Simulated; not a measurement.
# Ti2O4, PBE: a self-consistent calculation at fixed positions

Program: an electronic-structure code (development build), plane waves with its own PAW datasets. The cell is strained, with displaced atoms. It was generated, and needn't be a real material.

## Input

Lengths are in Å, energies in eV and positions fractional. Keys for the starting density, mixing and convergence are left out.

```yaml
crystal:
  lattice:
    - [-1.68194701, 1.93613009, 4.80661829]
    - [1.85988684, -1.7482177, 4.80265443]
    - [1.70128943, 1.76756012, -4.73192756]
  atoms:
    - { symbol: Ti, position: [0.98637431, 0.98309215, 0.95597078] }
    - { symbol: Ti, position: [0.70859344, 0.2372233, 0.44871332] }
    - { symbol: O, position: [0.13582635, 0.14660962, 0.93115917] }
    - { symbol: O, position: [0.95410318, 0.40568768, 0.49798344] }
    - { symbol: O, position: [0.56817687, 0.02295126, 0.4691053] }
    - { symbol: O, position: [0.87657869, 0.80390733, 0.02065663] }
kpoints:
  mp_grid: { grid: [5, 5, 7], shift: [0.5, 0.5, 0.0] }
magnetization:
  spin_polarized: false
scf:
  occupations: { method: fermi_dirac, width: 0.0609 }
  lower_state_search: "off"
hamiltonian:
  pseudopotentials: { kind: paw }
  xc: pbe
basis:
  ecutwfc: 420
```

## Result

- Free energy: -7272.4102 eV per cell, -1212.0684 eV per atom (its zero depends on the PAW datasets)
- Energy extrapolated to zero smearing: -7272.4102 eV per cell
- Valence electrons: 48
- k-points at the start of the run: 88
- Spin: not polarised

Electrons near each atom are the smooth valence density's integral over a sphere (radii in Å: Ti 1.40, O 0.95). The spheres may overlap, only waves up to 11 Å⁻¹ are summed, and the values aren't ionic charges.

| Atom | Electrons |
|---|---|
| Ti 1 | 13.88 |
| Ti 2 | 12.55 |
| O 3 | 6.00 |
| O 4 | 5.91 |
| O 5 | 5.91 |
| O 6 | 5.91 |

Long-wave Fourier components of the smooth valence density, as its integral over the cell times exp(-iG·r), in electrons:

| h k l | d, Å | Re | Im |
|---|---|---|---|
| 1 1 -1 | 4.799 | 1.32 | -0.36 |
| 1 0 0 | 3.500 | 13.0 | 11.6 |
| 0 1 -1 | 3.409 | 11.1 | 10.6 |
| 0 1 0 | 3.379 | 13.8 | -9.66 |
| 1 0 -1 | 3.296 | 10.7 | -14.1 |
| 0 0 1 | 2.578 | -0.22 | 0.05 |
| 1 -1 0 | 2.553 | 0.05 | -0.41 |
| 2 1 -1 | 2.469 | 0.15 | 1.97 |
| 1 2 -1 | 2.426 | -0.29 | -1.76 |
| 2 2 -2 | 2.400 | 8.53 | -0.63 |
| 1 2 -2 | 2.375 | -3.83 | 0.12 |
| 2 1 -2 | 2.336 | -2.29 | -1.22 |
| 1 1 0 | 2.325 | 3.32 | 1.90 |
| 0 2 -1 | 2.254 | 1.23 | -3.77 |

This state isn't known to be the ground state.
